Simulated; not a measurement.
# O6Ge2Cu2, PBE: a self-consistent calculation at fixed positions

Program: an electronic-structure code (development build), plane waves with its own PAW datasets. The cell is a slab in vacuum. It was generated, and needn't be a real material.

## Input

Lengths are in Å, energies in eV and positions fractional. Keys for the starting density, mixing and convergence are left out.

```yaml
crystal:
  lattice:
    - [9.56102, 0.0, 0.0]
    - [-0.130711, -2.877046, 0.0]
    - [0.0, 0.0, 14.065863]
  atoms:
    - { symbol: O, position: [0.054067, 0.502839, 0.017686] }
    - { symbol: O, position: [0.811762, 0.482724, 0.133235] }
    - { symbol: O, position: [0.305563, 0.472122, 0.122241] }
    - { symbol: O, position: [0.555166, 0.40669, 0.059043] }
    - { symbol: Ge, position: [0.140104, 0.499342, 0.136573] }
    - { symbol: Ge, position: [0.722348, 0.49614, 0.041106] }
    - { symbol: O, position: [0.076326, 0.910523, 0.189182] }
    - { symbol: O, position: [0.527151, 0.941611, 0.240426] }
    - { symbol: Cu, position: [0.817001, 0.009083, 0.213451] }
    - { symbol: Cu, position: [0.43295, 0.960274, 0.081193] }
kpoints:
  mp_grid: { grid: [2, 6, 1], shift: [0.5, 0.0, 0.0] }
magnetization:
  spin_polarized: false
scf:
  occupations: { method: fermi_dirac }
  lower_state_search: "off"
hamiltonian:
  pseudopotentials: { kind: paw }
  xc: pbe
basis:
  ecutwfc: 420
```

## Result

- Free energy: -25228.9822 eV per cell, -2522.8982 eV per atom (its zero depends on the PAW datasets)
- Energy extrapolated to zero smearing: -25228.7875 eV per cell
- Valence electrons: 102
- k-points at the start of the run: 6
- Spin: not polarised

Electrons near each atom are the smooth valence density's integral over a sphere (radii in Å: O 0.95, Ge 1.40, Cu 1.40). The spheres may overlap, only waves up to 11 Å⁻¹ are summed, and the values aren't ionic charges.

| Atom | Electrons |
|---|---|
| O 1 | 5.41 |
| O 2 | 6.02 |
| O 3 | 5.89 |
| O 4 | 5.91 |
| Ge 5 | 15.80 |
| Ge 6 | 15.01 |
| O 7 | 5.95 |
| O 8 | 5.17 |
| Cu 9 | 18.83 |
| Cu 10 | 19.28 |

Long-wave Fourier components of the smooth valence density, as the integral over the cell of the density times exp(-iG·r), in electrons:

| h k l | d, Å | Re | Im |
|---|---|---|---|
| 0 0 1 | 14.066 | 64.9 | -63.8 |
| 1 0 0 | 9.551 | -3.43 | 10.2 |
| 1 0 1 | 7.902 | 0.04 | -0.80 |
| 1 0 -1 | 7.902 | -14.6 | 4.35 |
| 0 0 2 | 7.033 | 2.18 | -63.0 |
| 1 0 2 | 5.663 | -17.6 | -3.17 |
| 1 0 -2 | 5.663 | -11.4 | -9.39 |
| 2 0 0 | 4.776 | -4.45 | 3.79 |
| 0 0 3 | 4.689 | -17.7 | -24.2 |
| 2 0 1 | 4.522 | 5.58 | 4.82 |
| 2 0 -1 | 4.522 | -7.11 | -6.30 |
| 1 0 3 | 4.209 | -28.0 | 23.1 |
| 1 0 -3 | 4.209 | 1.23 | -11.5 |
| 2 0 2 | 3.951 | 10.7 | -3.07 |

This state isn't known to be the ground state.
